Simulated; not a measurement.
# CoW2B2, a composed functional: a self-consistent calculation at fixed positions

Program: an electronic-structure code (development build), plane waves with its own PAW datasets. The cell is strained, with displaced atoms. It was generated, and needn't be a real material.

## Input

Lengths are in Å, energies in eV and positions fractional. Keys for the starting density, mixing and convergence are left out.

```yaml
crystal:
  lattice:
    - [0.015659, -0.000225, 3.156333]
    - [3.521525, -2.261811, 1.595763]
    - [3.513788, 2.274092, -1.560892]
  atoms:
    - { symbol: Co, position: [0.994702, 0.001198, 0.995228] }
    - { symbol: W, position: [0.50263, 0.698165, 0.699549] }
    - { symbol: W, position: [0.504351, 0.292778, 0.294606] }
    - { symbol: B, position: [0.803018, 0.702836, 0.298428] }
    - { symbol: B, position: [0.195083, 0.298973, 0.694994] }
kpoints:
  mp_grid: { grid: [5, 3, 3], shift: [0, 0, 0] }
magnetization:
  spin_polarized: false
scf:
  occupations: { method: methfessel_paxton, width: 0.053 }
hamiltonian:
  pseudopotentials: { kind: paw }
  xc:
    exchange: pbe
    correlation: pbe
    exx: { coeff: 0.438, omega: 0.23 }
basis:
  ecutwfc: 420
```

## Result

The hybrid ran on the mesh above. Its free energy and density were then corrected to a 7×5×5 mesh, by adding the change that a PBE run showed between the two meshes.

- Free energy: -26209.2103 eV per cell, -5241.8421 eV per atom (its zero depends on the PAW datasets)
- Valence electrons: 51
- k-points at the start of the run: 23
- Spin: not polarised

Electrons near each atom are the smooth valence density's integral over a sphere (radii in Å: Co 1.39, W 1.40, B 1.15). The spheres may overlap, only waves up to 11 Å⁻¹ are summed, and the values aren't ionic charges.

| Atom | Electrons |
|---|---|
| Co 1 | 17.91 |
| W 2 | 12.79 |
| W 3 | 12.78 |
| B 4 | 3.33 |
| B 5 | 3.35 |

Long-wave Fourier components of the smooth valence density, as its integral over the cell times exp(-iG·r), in electrons:

| h k l | d, Å | Re | Im |
|---|---|---|---|
| 0 0 1 | 3.818 | 7.48 | 0.30 |
| 0 1 0 | 3.806 | 7.60 | -0.26 |
| 0 1 1 | 3.518 | 2.89 | -0.32 |
| 1 1 0 | 2.890 | 14.0 | 0.35 |
| 1 0 -1 | 2.869 | 13.9 | -0.08 |
| 1 1 -1 | 2.591 | 0.32 | 0.08 |
| 1 0 0 | 2.591 | 0.43 | 0.66 |
| 0 1 -1 | 2.268 | 19.1 | -0.27 |
| 1 1 1 | 2.096 | 17.3 | 0.74 |
| 1 2 0 | 2.092 | 17.2 | 0.42 |
| 0 1 2 | 2.086 | 16.0 | 0.94 |
| 0 2 1 | 2.080 | 16.0 | 0.63 |
| 1 0 -2 | 2.080 | 17.1 | -0.67 |
| 1 -1 -1 | 2.076 | 17.0 | -0.36 |

This state isn't known to be the ground state.
